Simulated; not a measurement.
# O3Ag2NSbCd, r2SCAN: a self-consistent calculation at fixed positions

Program: an electronic-structure code (development build), plane waves with its own PAW datasets. The cell is a stack of two films. It was generated, and needn't be a real material.

## Input

Lengths are in Å, energies in eV and positions fractional. Keys for the starting density, mixing and convergence are left out.

```yaml
crystal:
  lattice:
    - [4.291002, -0.006901, 0.011048]
    - [0.418419, 4.316625, 0.022779]
    - [0.019905, 0.039478, 7.685269]
  atoms:
    - { symbol: O, position: [0.633716, 0.457184, 0.362677] }
    - { symbol: O, position: [0.591295, 0.768329, 0.172214] }
    - { symbol: O, position: [0.272969, 0.842594, 0.365014] }
    - { symbol: Ag, position: [0.997813, 0.197945, 0.111928] }
    - { symbol: "N", position: [0.494504, 0.674626, 0.291999] }
    - { symbol: Sb, position: [0.64228, 0.467923, 0.822206] }
    - { symbol: Cd, position: [0.161997, 0.985734, 0.827122] }
    - { symbol: Ag, position: [0.653819, 0.964753, 0.59419] }
kpoints:
  mp_grid: { grid: [4, 4, 3], shift: [0.0, 0.0, 0.5] }
magnetization:
  spin_polarized: false
scf:
  occupations: { method: cold, width: 0.0155 }
  lower_state_search: "off"
hamiltonian:
  pseudopotentials: { kind: paw }
  xc: r2scan
basis:
  ecutwfc: 500
```

## Result

- Free energy: -32056.4486 eV per cell, -4007.0561 eV per atom (its zero depends on the PAW datasets)
- Energy extrapolated to zero smearing: -32056.4486 eV per cell
- Valence electrons: 96
- k-points at the start of the run: 26
- Spin: not polarised

Electrons near each atom are the smooth valence density's integral over a sphere (radii in Å: O 0.95, Ag 1.40, N 1.02, Sb 1.40, Cd 1.40). The spheres may overlap, only waves up to 11 Å⁻¹ are summed, and the values aren't ionic charges.

| Atom | Electrons |
|---|---|
| O 1 | 6.15 |
| O 2 | 6.42 |
| O 3 | 5.98 |
| Ag 4 | 17.95 |
| N 5 | 7.62 |
| Sb 6 | 13.13 |
| Cd 7 | 18.84 |
| Ag 8 | 18.01 |

Long-wave Fourier components of the smooth valence density, as its integral over the cell times exp(-iG·r), in electrons:

| h k l | d, Å | Re | Im |
|---|---|---|---|
| 0 0 1 | 7.685 | 7.42 | 9.09 |
| 0 1 0 | 4.317 | 21.7 | -0.62 |
| 1 0 0 | 4.272 | -4.21 | 9.24 |
| 0 0 2 | 3.842 | -14.4 | 0.62 |
| 0 1 1 | 3.780 | -3.98 | -2.05 |
| 0 1 -1 | 3.748 | -2.94 | -25.4 |
| 1 0 1 | 3.740 | 19.2 | -12.6 |
| 1 0 -1 | 3.727 | 21.2 | -7.27 |
| 1 1 0 | 3.192 | 16.1 | -32.4 |
| 1 1 1 | 2.959 | 3.82 | -19.9 |
| 1 1 -1 | 2.936 | 18.5 | -22.0 |
| 1 -1 0 | 2.902 | 10.0 | 4.33 |
| 0 1 2 | 2.885 | -4.71 | -19.2 |
| 1 0 2 | 2.863 | 20.5 | -1.32 |

This state isn't known to be the ground state.
